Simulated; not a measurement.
# CH2, r2SCAN: a self-consistent calculation at fixed positions

Program: an electronic-structure code (development build), plane waves with its own PAW datasets. The system is an isolated atom, molecule or cluster in a periodic box.

## Input

Lengths are in Å, energies in eV and positions fractional. Keys for the starting density, mixing and convergence are left out.

```yaml
crystal:
  lattice:
    - [9.414336, 0.0, 0.0]
    - [0.0, 8.90584, 0.0]
    - [0.0, 0.0, 9.681547]
  atoms:
    - { symbol: C, position: [0.455088358, 0.472661244, 0.469575097], spin: 2.0 }
    - { symbol: H, position: [0.544911642, 0.527338756, 0.422532712] }
    - { symbol: H, position: [0.465729784, 0.478920535, 0.577467288] }
kpoints:
  mp_grid: { grid: [1, 1, 1], shift: [0.0, 0.0, 0.0] }
magnetization:
  spin_polarized: true
scf:
  occupations: { method: fermi_dirac }
hamiltonian:
  pseudopotentials: { kind: paw }
  xc: r2scan
basis:
  ecutwfc: 500
```

## Result

- Free energy: -279.5242 eV per cell, -93.1747 eV per atom (its zero depends on the PAW datasets)
- Energy extrapolated to zero smearing: -279.5242 eV per cell
- Valence electrons: 6
- k-points at the start of the run: 1
- Spin: collinear
- Total spin moment of the cell: about 2.0 μB

Electrons near each atom are the smooth valence density's integral over a sphere (radii in Å: C 1.06, H 0.66). The spheres may overlap, only waves up to 11 Å⁻¹ are summed, and the values aren't ionic charges. The spin moments are the program's own, from other spheres that don't overlap.

| Atom | Electrons | Spin moment, μB |
|---|---|---|
| C 1 | 3.82 | 0.34 |
| H 2 | 0.88 | 0.01 |
| H 3 | 0.91 | 0.01 |

Long-wave Fourier components of the smooth valence density, as its integral over the cell times exp(-iG·r), in electrons:

| h k l | d, Å | Re | Im |
|---|---|---|---|
| 0 0 1 | 9.681 | -5.42 | -0.75 |
| 1 0 0 | 9.414 | -5.46 | -1.04 |
| 0 1 0 | 8.906 | -5.54 | -0.63 |
| 1 0 1 | 6.749 | 4.93 | 1.64 |
| 1 0 -1 | 6.749 | 4.93 | 0.29 |
| 0 1 1 | 6.554 | 5.01 | 1.27 |
| 0 1 -1 | 6.554 | 5.00 | -0.10 |
| 1 1 0 | 6.470 | 4.84 | 1.53 |
| 1 -1 0 | 6.470 | 5.25 | 0.38 |
| 1 1 1 | 5.379 | -4.39 | -2.00 |
| 1 1 -1 | 5.379 | -4.36 | -0.83 |
| 1 -1 1 | 5.379 | -4.76 | -1.00 |
| 1 -1 -1 | 5.379 | -4.75 | 0.29 |
| 0 0 2 | 4.841 | 3.97 | 1.21 |

This state isn't known to be the ground state.
